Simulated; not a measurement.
# SbTiO3, LDA: a self-consistent calculation at fixed positions

Program: an electronic-structure code (development build), plane waves with its own PAW datasets. The cell is a known structure type with other elements put in, at an estimated volume. It was generated, and needn't be a real material.

## Input

Lengths are in Å, energies in eV and positions fractional. Keys for the starting density, mixing and convergence are left out.

```yaml
crystal:
  lattice:
    - [3.83345386, 0.0, 0.0]
    - [0.0, 3.83345386, 0.0]
    - [0.0, 0.0, 3.9273579]
  atoms:
    - { symbol: Sb, position: [0.0, 0.0, 0.0] }
    - { symbol: Ti, position: [0.5, 0.5, 0.525] }
    - { symbol: O, position: [0.5, 0.5, 0.072] }
    - { symbol: O, position: [0.5, 0.0, 0.572] }
    - { symbol: O, position: [0.0, 0.5, 0.572] }
kpoints:
  mp_grid: { grid: [5, 5, 5], shift: [0.5, 0.5, 0.5] }
magnetization:
  spin_polarized: false
scf:
  occupations: { method: gaussian, width: 0.2757 }
  lower_state_search: "off"
hamiltonian:
  pseudopotentials: { kind: paw }
  xc: lda
basis:
  ecutwfc: 420
```

## Result

- Free energy: -10454.1210 eV per cell, -2090.8242 eV per atom (its zero depends on the PAW datasets)
- Energy extrapolated to zero smearing: -10454.0770 eV per cell
- Valence electrons: 45
- k-points at the start of the run: 18
- Spin: not polarised

Electrons near each atom are the smooth valence density's integral over a sphere (radii in Å: Sb 1.40, Ti 1.40, O 0.95). The spheres may overlap, only waves up to 11 Å⁻¹ are summed, and the values aren't ionic charges.

| Atom | Electrons |
|---|---|
| Sb 1 | 12.76 |
| Ti 2 | 12.49 |
| O 3 | 5.69 |
| O 4 | 5.69 |
| O 5 | 5.69 |

Long-wave Fourier components of the smooth valence density, as its integral over the cell times exp(-iG·r), in electrons:

| h k l | d, Å | Re | Im |
|---|---|---|---|
| 0 0 1 | 3.927 | -2.56 | 3.52 |
| 0 1 0 | 3.833 | -3.13 | 0.00 |
| 1 0 0 | 3.833 | -3.13 | 0.00 |
| 0 1 1 | 2.743 | 11.0 | 0.78 |
| 0 1 -1 | 2.743 | 11.0 | -0.78 |
| 1 0 1 | 2.743 | 11.0 | 0.78 |
| 1 0 -1 | 2.743 | 11.0 | -0.78 |
| 1 1 0 | 2.711 | 10.5 | 0.00 |
| 1 -1 0 | 2.711 | 10.5 | 0.00 |
| 1 1 1 | 2.231 | 10.6 | -3.71 |
| 1 1 -1 | 2.231 | 10.6 | 3.71 |
| 1 -1 1 | 2.231 | 10.6 | -3.71 |
| 1 -1 -1 | 2.231 | 10.6 | 3.71 |
| 0 0 2 | 1.964 | 15.6 | -8.42 |

This state isn't known to be the ground state.
